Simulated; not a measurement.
# LiBi3, PBE0: a self-consistent calculation at fixed positions

Program: an electronic-structure code (development build), plane waves with its own PAW datasets. The cell is a known structure type with other elements put in, at an estimated volume. It was generated, and needn't be a real material.

## Input

Lengths are in Å, energies in eV and positions fractional. Keys for the starting density, mixing and convergence are left out.

```yaml
crystal:
  lattice:
    - [4.617678, 0.0, 0.0]
    - [0.0, 4.617678, 0.0]
    - [0.0, 0.0, 4.617678]
  atoms:
    - { symbol: Li, position: [0.0, 0.0, 0.0] }
    - { symbol: Bi, position: [0.0, 0.5, 0.5] }
    - { symbol: Bi, position: [0.5, 0.0, 0.5] }
    - { symbol: Bi, position: [0.5, 0.5, 0.0] }
kpoints:
  mp_grid: { grid: [2, 2, 2], shift: [0, 0, 0] }
magnetization:
  spin_polarized: false
scf:
  occupations: { method: fermi_dirac }
hamiltonian:
  pseudopotentials: { kind: paw }
  xc: pbe0
basis:
  ecutwfc: 420
```

## Result

The hybrid ran on the mesh above. Its free energy and density were then corrected to a 4×4×4 mesh, by adding the change that a PBE run showed between the two meshes.

- Free energy: -37396.1369 eV per cell, -9349.0342 eV per atom (its zero depends on the PAW datasets)
- Valence electrons: 48
- k-points at the start of the run: 4
- Spin: not polarised

Electrons near each atom are the smooth valence density's integral over a sphere (radii in Å: Li 1.40, Bi 1.40). The spheres may overlap, only waves up to 11 Å⁻¹ are summed, and the values aren't ionic charges.

| Atom | Electrons |
|---|---|
| Li 1 | 2.50 |
| Bi 2 | 12.86 |
| Bi 3 | 12.86 |
| Bi 4 | 12.86 |

Long-wave Fourier components of the smooth valence density, as its integral over the cell times exp(-iG·r), in electrons:

| h k l | d, Å | Re | Im |
|---|---|---|---|
| 0 0 1 | 4.618 | -8.85 | 0.00 |
| 0 1 0 | 4.618 | -8.85 | 0.00 |
| 1 0 0 | 4.618 | -8.85 | 0.00 |
| 0 1 1 | 3.265 | -6.75 | 0.00 |
| 0 1 -1 | 3.265 | -6.75 | 0.00 |
| 1 0 1 | 3.265 | -6.75 | 0.00 |
| 1 0 -1 | 3.265 | -6.75 | 0.00 |
| 1 1 0 | 3.265 | -6.75 | 0.00 |
| 1 -1 0 | 3.265 | -6.75 | 0.00 |
| 1 1 1 | 2.666 | 22.2 | 0.00 |
| 1 1 -1 | 2.666 | 22.2 | 0.00 |
| 1 -1 1 | 2.666 | 22.2 | 0.00 |
| 1 -1 -1 | 2.666 | 22.2 | 0.00 |
| 0 0 2 | 2.309 | 18.4 | 0.00 |

This state isn't known to be the ground state.
